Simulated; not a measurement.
# BrISNLi6, PBE: a self-consistent calculation at fixed positions

Program: an electronic-structure code (development build), plane waves with its own PAW datasets. The cell is a crystal's, with a point defect. It was generated, and needn't be a real material.

## Input

Lengths are in Å, energies in eV and positions fractional. Keys for the starting density, mixing and convergence are left out.

```yaml
crystal:
  lattice:
    - [0.282288, 4.093928, 4.294712]
    - [4.691325, -0.066851, 4.643851]
    - [4.583882, 4.335624, 0.040592]
  atoms:
    - { symbol: Br, position: [0.987753, 0.00759, 0.997837] }
    - { symbol: I, position: [0.752359, 0.754124, 0.758044] }
    - { symbol: S, position: [0.256594, 0.247643, 0.249014] }
    - { symbol: "N", position: [0.493564, 0.498392, 0.506883] }
    - { symbol: Li, position: [0.686976, 0.320205, 0.681815] }
    - { symbol: Li, position: [0.665109, 0.331244, 0.30764] }
    - { symbol: Li, position: [0.313446, 0.67326, 0.330251] }
    - { symbol: Li, position: [0.317923, 0.683807, 0.687623] }
    - { symbol: Li, position: [0.678894, 0.683484, 0.310813] }
    - { symbol: Li, position: [0.322113, 0.309675, 0.687753] }
kpoints:
  mp_grid: { grid: [4, 4, 4], shift: [0.5, 0.0, 0.5] }
magnetization:
  spin_polarized: false
scf:
  occupations: { method: fermi_dirac }
  lower_state_search: "off"
hamiltonian:
  pseudopotentials: { kind: paw }
  xc: pbe
basis:
  ecutwfc: 420
```

## Result

- Free energy: -12814.3913 eV per cell, -1281.4391 eV per atom (its zero depends on the PAW datasets)
- Energy extrapolated to zero smearing: -12814.2946 eV per cell
- Valence electrons: 53
- k-points at the start of the run: 32
- Spin: not polarised

Electrons near each atom are the smooth valence density's integral over a sphere (radii in Å: Br 1.40, I 1.40, S 1.32, N 1.02, Li 1.40). The spheres may overlap, only waves up to 11 Å⁻¹ are summed, and the values aren't ionic charges.

| Atom | Electrons |
|---|---|
| Br 1 | 6.09 |
| I 2 | 15.13 |
| S 3 | 5.05 |
| N 4 | 5.30 |
| Li 5 | 4.08 |
| Li 6 | 3.70 |
| Li 7 | 4.29 |
| Li 8 | 3.71 |
| Li 9 | 3.72 |
| Li 10 | 3.86 |

Long-wave Fourier components of the smooth valence density, as its integral over the cell times exp(-iG·r), in electrons:

| h k l | d, Å | Re | Im |
|---|---|---|---|
| 0 1 0 | 5.263 | -5.19 | 9.04 |
| 1 1 1 | 5.152 | -6.38 | -9.08 |
| 0 0 1 | 5.114 | -4.49 | 9.58 |
| 1 0 0 | 4.739 | -5.63 | 9.12 |
| 0 1 1 | 4.480 | -2.03 | 0.74 |
| 1 1 0 | 4.427 | -2.02 | 1.08 |
| 1 0 1 | 4.237 | -1.89 | 1.81 |
| 1 2 1 | 3.300 | 20.2 | -1.28 |
| 0 1 -1 | 3.180 | 19.5 | -0.12 |
| 1 1 2 | 3.150 | 18.9 | -1.35 |
| 1 0 -1 | 3.017 | 18.4 | 0.80 |
| 1 -1 0 | 3.012 | 18.7 | 0.18 |
| 2 1 1 | 2.954 | 17.9 | -0.42 |
| 1 2 0 | 2.776 | -1.64 | -7.36 |

This state isn't known to be the ground state.
